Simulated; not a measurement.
# BiF4, r2SCAN: a self-consistent calculation at fixed positions

Program: an electronic-structure code (development build), plane waves with its own PAW datasets. The system is an isolated atom, molecule or cluster in a periodic box.

## Input

Lengths are in Å, energies in eV and positions fractional. Keys for the starting density, mixing and convergence are left out.

```yaml
crystal:
  lattice:
    - [13.091418, 0.0, 0.0]
    - [0.0, 13.091418, 0.0]
    - [0.0, 0.0, 13.091418]
  atoms:
    - { symbol: Bi, position: [0.5, 0.5, 0.5] }
    - { symbol: F, position: [0.581705032, 0.581705032, 0.581705032] }
    - { symbol: F, position: [0.581705032, 0.418294968, 0.418294968] }
    - { symbol: F, position: [0.418294968, 0.581705032, 0.418294968] }
    - { symbol: F, position: [0.418294968, 0.418294968, 0.581705032] }
kpoints:
  mp_grid: { grid: [1, 1, 1], shift: [0.0, 0.0, 0.0] }
magnetization:
  spin_polarized: true
scf:
  occupations: { method: fermi_dirac, width: 0.0389 }
hamiltonian:
  pseudopotentials: { kind: paw }
  xc: r2scan
basis:
  ecutwfc: 500
```

## Result

- Free energy: -15645.7615 eV per cell, -3129.1523 eV per atom (its zero depends on the PAW datasets)
- Energy extrapolated to zero smearing: -15645.7615 eV per cell
- Valence electrons: 43
- k-points at the start of the run: 1
- Spin: collinear
- Total spin moment of the cell: about 1.0 μB

Electrons near each atom are the smooth valence density's integral over a sphere (radii in Å: Bi 1.40, F 0.96). The spheres may overlap, only waves up to 11 Å⁻¹ are summed, and the values aren't ionic charges. The spin moments are the program's own, from other spheres that don't overlap.

| Atom | Electrons | Spin moment, μB |
|---|---|---|
| Bi 1 | 13.98 | 0.07 |
| F 2 | 6.79 | 0.14 |
| F 3 | 6.79 | 0.14 |
| F 4 | 6.79 | 0.14 |
| F 5 | 6.79 | 0.14 |

Long-wave Fourier components of the smooth valence density, as its integral over the cell times exp(-iG·r), in electrons:

| h k l | d, Å | Re | Im |
|---|---|---|---|
| 0 0 1 | 13.091 | -38.4 | 0.00 |
| 0 1 0 | 13.091 | -38.4 | 0.00 |
| 1 0 0 | 13.091 | -38.4 | 0.00 |
| 0 1 1 | 9.257 | 34.3 | 0.00 |
| 0 1 -1 | 9.257 | 34.3 | 0.00 |
| 1 0 1 | 9.257 | 34.3 | 0.00 |
| 1 0 -1 | 9.257 | 34.3 | 0.00 |
| 1 1 0 | 9.257 | 34.3 | 0.00 |
| 1 -1 0 | 9.257 | 34.3 | 0.00 |
| 1 1 1 | 7.558 | -30.9 | -3.31 |
| 1 1 -1 | 7.558 | -30.9 | 3.31 |
| 1 -1 1 | 7.558 | -30.9 | 3.31 |
| 1 -1 -1 | 7.558 | -30.9 | -3.31 |
| 0 0 2 | 6.546 | 26.2 | 0.00 |

This state isn't known to be the ground state.
